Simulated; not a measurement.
# Br3O6Sm2LuBi2, r2SCAN: a self-consistent calculation at fixed positions

Program: an electronic-structure code (development build), plane waves with its own PAW datasets. The cell is a stack of two films. It was generated, and needn't be a real material.

## Input

Lengths are in Å, energies in eV and positions fractional. Keys for the starting density, mixing and convergence are left out.

```yaml
crystal:
  lattice:
    - [8.51803, -0.045975, -0.093005]
    - [-0.021026, 3.975849, -0.016942]
    - [-0.094185, -0.037515, 8.750687]
  atoms:
    - { symbol: Br, position: [0.760786, 0.782342, 0.100951] }
    - { symbol: Br, position: [0.407935, 0.295791, 0.331321] }
    - { symbol: O, position: [0.064359, 0.297375, 0.122974] }
    - { symbol: O, position: [0.097564, 0.765259, 0.303488] }
    - { symbol: Sm, position: [0.258653, 0.807096, 0.10415] }
    - { symbol: Sm, position: [0.932462, 0.304097, 0.315401] }
    - { symbol: Lu, position: [0.68892, 0.173663, 0.623179] }
    - { symbol: Bi, position: [0.423466, 0.696882, 0.860286] }
    - { symbol: Bi, position: [0.960161, 0.649706, 0.852389] }
    - { symbol: O, position: [0.552999, 0.721444, 0.621094] }
    - { symbol: O, position: [0.531943, 0.181805, 0.871659] }
    - { symbol: O, position: [0.823688, 0.660251, 0.617093] }
    - { symbol: O, position: [0.847383, 0.15057, 0.858934] }
    - { symbol: Br, position: [0.194961, 0.146725, 0.61812] }
kpoints:
  mp_grid: { grid: [2, 5, 2], shift: [0.0, 0.0, 0.0] }
magnetization:
  spin_polarized: false
scf:
  occupations: { method: cold, width: 0.0608 }
hamiltonian:
  pseudopotentials: { kind: paw }
  xc: r2scan
basis:
  ecutwfc: 500
```

## Result

- Free energy: -67868.5738 eV per cell, -4847.7553 eV per atom (its zero depends on the PAW datasets)
- Energy extrapolated to zero smearing: -67868.5796 eV per cell
- Valence electrons: 144
- k-points at the start of the run: 12
- Spin: not polarised

Electrons near each atom are the smooth valence density's integral over a sphere (radii in Å: Br 1.40, O 0.95, Sm 1.40, Lu 1.40, Bi 1.40). The spheres may overlap, only waves up to 11 Å⁻¹ are summed, and the values aren't ionic charges.

| Atom | Electrons |
|---|---|
| Br 1 | 6.13 |
| Br 2 | 6.06 |
| O 3 | 5.63 |
| O 4 | 5.58 |
| Sm 5 | 13.77 |
| Sm 6 | 13.75 |
| Lu 7 | 22.84 |
| Bi 8 | 12.80 |
| Bi 9 | 12.64 |
| O 10 | 5.60 |
| O 11 | 5.63 |
| O 12 | 5.62 |
| O 13 | 5.65 |
| Br 14 | 6.01 |

Long-wave Fourier components of the smooth valence density, as its integral over the cell times exp(-iG·r), in electrons:

| h k l | d, Å | Re | Im |
|---|---|---|---|
| 0 0 1 | 8.749 | 4.40 | 17.7 |
| 1 0 0 | 8.516 | 6.87 | 14.6 |
| 1 0 -1 | 6.170 | 29.5 | 0.72 |
| 1 0 1 | 6.037 | -20.6 | -42.2 |
| 0 0 2 | 4.374 | -14.5 | -10.0 |
| 2 0 0 | 4.258 | 0.27 | 6.07 |
| 0 1 0 | 3.976 | 2.76 | -2.47 |
| 1 0 -2 | 3.926 | -19.5 | -10.3 |
| 2 0 -1 | 3.862 | 6.26 | 17.0 |
| 1 0 2 | 3.857 | 0.38 | 7.88 |
| 2 0 1 | 3.796 | 11.9 | 14.1 |
| 0 1 -1 | 3.631 | -1.72 | 18.4 |
| 1 -1 0 | 3.617 | -31.4 | 4.89 |
| 0 1 1 | 3.608 | -4.33 | 26.9 |

This state isn't known to be the ground state.
